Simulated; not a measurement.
# I6Cs2Pd, PBE: a self-consistent calculation at fixed positions

Program: an electronic-structure code (development build), plane waves with its own PAW datasets. The cell is a known structure type with other elements put in, then strained and with its atoms displaced. It was generated, and needn't be a real material.

## Input

Lengths are in Å, energies in eV and positions fractional. Keys for the starting density, mixing and convergence are left out.

```yaml
crystal:
  lattice:
    - [0.0085, 5.581459, 5.561861]
    - [5.5343, 0.007691, 5.56267]
    - [5.532238, 5.580206, 0.009753]
  atoms:
    - { symbol: I, position: [0.22259, 0.250819, 0.743177] }
    - { symbol: I, position: [0.768332, 0.766786, 0.207888] }
    - { symbol: I, position: [0.732491, 0.19416, 0.293472] }
    - { symbol: I, position: [0.28029, 0.724328, 0.735275] }
    - { symbol: I, position: [0.251104, 0.738689, 0.302371] }
    - { symbol: I, position: [0.763652, 0.266466, 0.783274] }
    - { symbol: Cs, position: [0.254069, 0.262968, 0.247744] }
    - { symbol: Cs, position: [0.719753, 0.764006, 0.77496] }
    - { symbol: Pd, position: [0.971902, 0.012411, 0.006838] }
kpoints:
  mp_grid: { grid: [3, 3, 3], shift: [0.0, 0.0, 0.0] }
magnetization:
  spin_polarized: false
scf:
  occupations: { method: gaussian, width: 0.0498 }
  lower_state_search: "off"
hamiltonian:
  pseudopotentials: { kind: paw }
  xc: pbe
basis:
  ecutwfc: 420
```

## Result

- Free energy: -63397.4477 eV per cell, -7044.1609 eV per atom (its zero depends on the PAW datasets)
- Energy extrapolated to zero smearing: -63397.4447 eV per cell
- Valence electrons: 138
- k-points at the start of the run: 14
- Spin: not polarised

Electrons near each atom are the smooth valence density's integral over a sphere (radii in Å: I 1.40, Cs 1.40, Pd 1.40). The spheres may overlap, only waves up to 11 Å⁻¹ are summed, and the values aren't ionic charges.

| Atom | Electrons |
|---|---|
| I 1 | 15.08 |
| I 2 | 15.15 |
| I 3 | 15.09 |
| I 4 | 15.03 |
| I 5 | 15.04 |
| I 6 | 15.17 |
| Cs 7 | 6.69 |
| Cs 8 | 6.69 |
| Pd 9 | 17.38 |

Long-wave Fourier components of the smooth valence density, as its integral over the cell times exp(-iG·r), in electrons:

| h k l | d, Å | Re | Im |
|---|---|---|---|
| 1 1 1 | 6.424 | 22.6 | 0.74 |
| 0 1 0 | 6.412 | 17.8 | -0.49 |
| 1 0 0 | 6.410 | 15.4 | 2.87 |
| 0 0 1 | 6.409 | 13.4 | 0.67 |
| 1 0 1 | 5.577 | 32.2 | 12.3 |
| 1 1 0 | 5.557 | 30.4 | 6.50 |
| 0 1 1 | 5.529 | 30.8 | -9.91 |
| 2 1 1 | 3.940 | -0.20 | 10.6 |
| 0 1 -1 | 3.933 | -2.40 | 6.32 |
| 1 1 2 | 3.929 | 1.47 | 18.7 |
| 1 -1 0 | 3.924 | -1.57 | 14.9 |
| 1 2 1 | 3.923 | -1.41 | -20.8 |
| 1 0 -1 | 3.916 | -0.89 | 11.5 |
| 2 1 2 | 3.362 | 14.3 | 3.87 |

This state isn't known to be the ground state.
